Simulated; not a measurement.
# NH3, PBE: a self-consistent calculation at fixed positions

Program: an electronic-structure code (development build), plane waves with its own PAW datasets. The system is an isolated atom, molecule or cluster in a periodic box.

## Input

Lengths are in Å, energies in eV and positions fractional. Keys for the starting density, mixing and convergence are left out.

```yaml
crystal:
  lattice:
    - [11.846013, 0.0, 0.0]
    - [0.0, 12.300768, 0.0]
    - [0.0, 0.0, 12.446255]
  atoms:
    - { symbol: "N", position: [0.477380672, 0.517472762, 0.482872241] }
    - { symbol: H, position: [0.508847656, 0.497180243, 0.559621571] }
    - { symbol: H, position: [0.53730744, 0.554413004, 0.455356491] }
    - { symbol: H, position: [0.46269256, 0.445586996, 0.440378429] }
kpoints:
  mp_grid: { grid: [1, 1, 1], shift: [0.0, 0.0, 0.0] }
magnetization:
  spin_polarized: false
scf:
  occupations: { method: fermi_dirac }
  lower_state_search: "off"
hamiltonian:
  pseudopotentials: { kind: paw }
  xc: pbe
basis:
  ecutwfc: 420
```

## Result

- Free energy: -432.2309 eV per cell, -108.0577 eV per atom (its zero depends on the PAW datasets)
- Energy extrapolated to zero smearing: -432.2309 eV per cell
- Valence electrons: 8
- k-points at the start of the run: 1
- Spin: not polarised

Electrons near each atom are the smooth valence density's integral over a sphere (radii in Å: N 1.02, H 0.66). The spheres may overlap, only waves up to 11 Å⁻¹ are summed, and the values aren't ionic charges.

| Atom | Electrons |
|---|---|
| N 1 | 5.49 |
| H 2 | 0.90 |
| H 3 | 1.20 |
| H 4 | 0.91 |

Long-wave Fourier components of the smooth valence density, as its integral over the cell times exp(-iG·r), in electrons:

| h k l | d, Å | Re | Im |
|---|---|---|---|
| 0 0 1 | 12.446 | -7.63 | -0.79 |
| 0 1 0 | 12.301 | -7.66 | 0.60 |
| 1 0 0 | 11.846 | -7.64 | -0.76 |
| 0 1 1 | 8.749 | 7.35 | 0.15 |
| 0 1 -1 | 8.749 | 7.26 | -1.33 |
| 1 0 1 | 8.581 | 7.19 | 1.48 |
| 1 0 -1 | 8.581 | 7.40 | -0.02 |
| 1 1 0 | 8.533 | 7.34 | 0.16 |
| 1 -1 0 | 8.533 | 7.31 | 1.30 |
| 1 1 1 | 7.038 | -6.95 | -0.82 |
| 1 1 -1 | 7.038 | -7.06 | 0.54 |
| 1 -1 1 | 7.038 | -6.82 | -1.98 |
| 1 -1 -1 | 7.038 | -7.12 | -0.53 |
| 0 0 2 | 6.223 | 6.62 | 1.44 |

This state isn't known to be the ground state.
